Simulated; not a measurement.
# NSr2H, PBE: a self-consistent calculation at fixed positions

Program: an electronic-structure code (development build), plane waves with its own PAW datasets. The cell is a known structure type with other elements put in, then strained and with its atoms displaced. It was generated, and needn't be a real material.

## Input

Lengths are in Å, energies in eV and positions fractional. Keys for the starting density, mixing and convergence are left out.

```yaml
crystal:
  lattice:
    - [3.821664, 0.000225, 0.008498]
    - [-1.910637, 3.270213, -0.015951]
    - [0.014289, -2.203141, 6.437764]
  atoms:
    - { symbol: "N", position: [0.526842, 0.999638, 0.46556] }
    - { symbol: Sr, position: [0.228998, 0.425999, 0.763366] }
    - { symbol: Sr, position: [0.694533, 0.476659, 0.249421] }
    - { symbol: H, position: [0.011862, 0.012311, 0.03802] }
kpoints:
  mp_grid: { grid: [6, 6, 3], shift: [0.5, 0.0, 0.5] }
magnetization:
  spin_polarized: false
scf:
  occupations: { method: fermi_dirac, width: 0.0403 }
  lower_state_search: "off"
hamiltonian:
  pseudopotentials: { kind: paw }
  xc: pbe
basis:
  ecutwfc: 420
```

## Result

- Free energy: -7489.6102 eV per cell, -1872.4025 eV per atom (its zero depends on the PAW datasets)
- Energy extrapolated to zero smearing: -7489.6101 eV per cell
- Valence electrons: 26
- k-points at the start of the run: 54
- Spin: not polarised

Electrons near each atom are the smooth valence density's integral over a sphere (radii in Å: N 1.02, Sr 1.40, H 0.66). The spheres may overlap, only waves up to 11 Å⁻¹ are summed, and the values aren't ionic charges.

| Atom | Electrons |
|---|---|
| N 1 | 4.58 |
| Sr 2 | 8.04 |
| Sr 3 | 8.17 |
| H 4 | 0.64 |

Long-wave Fourier components of the smooth valence density, as its integral over the cell times exp(-iG·r), in electrons:

| h k l | d, Å | Re | Im |
|---|---|---|---|
| 0 0 1 | 6.430 | -3.24 | -1.38 |
| 1 0 0 | 3.253 | -3.95 | 0.37 |
| 1 -1 0 | 3.248 | -0.19 | 0.43 |
| 0 1 -1 | 3.228 | -4.74 | 0.22 |
| 0 0 2 | 3.215 | -5.86 | 1.94 |
| 1 -1 1 | 3.129 | -4.80 | 0.95 |
| 1 0 -1 | 3.122 | -5.17 | -3.92 |
| 0 1 0 | 3.090 | -4.67 | -2.93 |
| 1 0 1 | 2.724 | 11.9 | 1.53 |
| 0 1 -2 | 2.716 | 10.9 | 1.92 |
| 1 -1 -1 | 2.714 | 11.7 | -1.24 |
| 1 -1 2 | 2.517 | -4.72 | -0.62 |
| 1 0 -2 | 2.507 | -1.62 | 1.82 |
| 0 1 1 | 2.486 | -1.35 | -0.59 |

This state isn't known to be the ground state.
